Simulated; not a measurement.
# Pb2S2O4Cl6, r2SCAN: a self-consistent calculation at fixed positions

Program: an electronic-structure code (development build), plane waves with its own PAW datasets. The cell is a known structure type with other elements put in, at an estimated volume. It was generated, and needn't be a real material.

## Input

Lengths are in Å, energies in eV and positions fractional. Keys for the starting density, mixing and convergence are left out.

```yaml
crystal:
  lattice:
    - [6.397715, 0.0, 0.0]
    - [-2.50582, 7.17516, 0.0]
    - [-2.310777, -1.434182, 7.609476]
  atoms:
    - { symbol: Pb, position: [0.29391, 0.80173, 0.15625] }
    - { symbol: Pb, position: [0.70609, 0.19827, 0.84375] }
    - { symbol: S, position: [0.38633, 0.75372, 0.77283] }
    - { symbol: S, position: [0.61367, 0.24628, 0.22717] }
    - { symbol: O, position: [0.382, 0.7677, 0.9637] }
    - { symbol: O, position: [0.618, 0.2323, 0.0363] }
    - { symbol: O, position: [0.5814, 0.9379, 0.7692] }
    - { symbol: O, position: [0.4186, 0.0621, 0.2308] }
    - { symbol: Cl, position: [0.46215, 0.67201, 0.35508] }
    - { symbol: Cl, position: [0.53785, 0.32799, 0.64492] }
    - { symbol: Cl, position: [0.91884, 0.71687, 0.08914] }
    - { symbol: Cl, position: [0.08116, 0.28313, 0.91086] }
    - { symbol: Cl, position: [0.07711, 0.79712, 0.63785] }
    - { symbol: Cl, position: [0.92289, 0.20288, 0.36215] }
kpoints:
  mp_grid: { grid: [3, 3, 3], shift: [0.0, 0.0, 0.5] }
magnetization:
  spin_polarized: false
scf:
  occupations: { method: gaussian, width: 0.135 }
  lower_state_search: "off"
hamiltonian:
  pseudopotentials: { kind: paw }
  xc: r2scan
basis:
  ecutwfc: 500
```

## Result

- Free energy: -34419.2697 eV per cell, -2458.5193 eV per atom (its zero depends on the PAW datasets)
- Energy extrapolated to zero smearing: -34419.2253 eV per cell
- Valence electrons: 106
- k-points at the start of the run: 14
- Spin: not polarised

Electrons near each atom are the smooth valence density's integral over a sphere (radii in Å: Pb 1.40, S 1.32, O 0.95, Cl 1.28). The spheres may overlap, only waves up to 11 Å⁻¹ are summed, and the values aren't ionic charges.

| Atom | Electrons |
|---|---|
| Pb 1 | 13.22 |
| Pb 2 | 13.22 |
| S 3 | 7.01 |
| S 4 | 7.01 |
| O 5 | 6.06 |
| O 6 | 6.06 |
| O 7 | 6.03 |
| O 8 | 6.03 |
| Cl 9 | 6.39 |
| Cl 10 | 6.39 |
| Cl 11 | 6.40 |
| Cl 12 | 6.40 |
| Cl 13 | 6.23 |
| Cl 14 | 6.23 |

Long-wave Fourier components of the smooth valence density, as its integral over the cell times exp(-iG·r), in electrons:

| h k l | d, Å | Re | Im |
|---|---|---|---|
| 0 0 1 | 7.609 | 22.4 | 0.00 |
| 0 1 0 | 7.051 | 14.8 | 0.00 |
| 0 1 -1 | 5.728 | -2.34 | 0.00 |
| 1 0 0 | 5.703 | -21.6 | 0.00 |
| 1 -1 0 | 5.538 | -39.0 | 0.00 |
| 1 0 -1 | 5.518 | 6.33 | 0.00 |
| 1 -1 -1 | 4.903 | -12.7 | 0.00 |
| 0 1 1 | 4.752 | 12.6 | 0.00 |
| 1 -1 1 | 4.147 | -23.1 | 0.00 |
| 1 0 1 | 3.978 | -14.4 | 0.00 |
| 1 1 -1 | 3.944 | 10.2 | 0.00 |
| 0 0 2 | 3.805 | -13.9 | 0.00 |
| 1 1 0 | 3.804 | 21.6 | 0.00 |
| 1 0 -2 | 3.794 | 24.1 | 0.00 |

This state isn't known to be the ground state.
